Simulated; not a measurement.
# CaSnB2O5F, PBE: a self-consistent calculation at fixed positions

Program: an electronic-structure code (development build), plane waves with its own PAW datasets. The cell is a crystal's, with a point defect. It was generated, and needn't be a real material.

## Input

Lengths are in Å, energies in eV and positions fractional. Keys for the starting density, mixing and convergence are left out.

```yaml
crystal:
  lattice:
    - [2.456246, 4.341611, -0.041453]
    - [-2.430418, 4.3267, 0.011795]
    - [-2.497778, 1.418366, 5.297523]
  atoms:
    - { symbol: Ca, position: [0.016446, 0.002357, 0.982401] }
    - { symbol: Sn, position: [0.483223, 0.071936, 0.455111] }
    - { symbol: B, position: [0.236255, 0.522356, 0.704088] }
    - { symbol: B, position: [0.766784, 0.514009, 0.284095] }
    - { symbol: O, position: [0.486882, 0.230381, 0.727926] }
    - { symbol: F, position: [0.226124, 0.805191, 0.718429] }
    - { symbol: O, position: [0.947425, 0.527165, 0.705538] }
    - { symbol: O, position: [0.505999, 0.766052, 0.283993] }
    - { symbol: O, position: [0.704627, 0.211375, 0.301981] }
    - { symbol: O, position: [0.071349, 0.472825, 0.275283] }
kpoints:
  mp_grid: { grid: [5, 5, 4], shift: [0.5, 0.0, 0.0] }
magnetization:
  spin_polarized: true
scf:
  occupations: { method: fermi_dirac }
hamiltonian:
  pseudopotentials: { kind: paw }
  xc: pbe
total_charge: 1
basis:
  ecutwfc: 420
```

## Result

- Free energy: -11811.7771 eV per cell, -1181.1777 eV per atom (its zero depends on the PAW datasets)
- Energy extrapolated to zero smearing: -11811.7771 eV per cell
- Valence electrons: 66
- k-points at the start of the run: 51
- Spin: collinear, with every site's spin moment under 0.01 μB

Electrons near each atom are the smooth valence density's integral over a sphere (radii in Å: Ca 1.40, Sn 1.40, B 1.15, O 0.95, F 0.96). The spheres may overlap, only waves up to 11 Å⁻¹ are summed, and the values aren't ionic charges.

| Atom | Electrons |
|---|---|
| Ca 1 | 8.46 |
| Sn 2 | 13.43 |
| B 3 | 5.36 |
| B 4 | 4.85 |
| O 5 | 5.95 |
| F 6 | 6.82 |
| O 7 | 5.79 |
| O 8 | 5.98 |
| O 9 | 5.95 |
| O 10 | 5.94 |

Long-wave Fourier components of the smooth valence density, as its integral over the cell times exp(-iG·r), in electrons:

| h k l | d, Å | Re | Im |
|---|---|---|---|
| 0 0 1 | 5.275 | -11.3 | -1.29 |
| 1 1 0 | 4.187 | -4.19 | 4.66 |
| 0 1 1 | 4.117 | -2.71 | 3.34 |
| 1 0 0 | 4.097 | -3.91 | -3.47 |
| 1 0 -1 | 3.792 | 5.53 | -5.80 |
| 1 1 1 | 3.790 | 8.92 | 0.49 |
| 0 1 0 | 3.717 | 6.34 | -3.21 |
| 1 1 -1 | 2.932 | 17.3 | -7.57 |
| 0 1 2 | 2.917 | 21.7 | 1.98 |
| 1 0 1 | 2.869 | 21.0 | 4.60 |
| 0 0 2 | 2.637 | -13.8 | 5.14 |
| 1 0 -2 | 2.570 | 3.31 | 6.09 |
| 1 1 2 | 2.548 | 0.49 | -1.34 |
| 0 1 -1 | 2.518 | 2.63 | 3.07 |

This state isn't known to be the ground state.
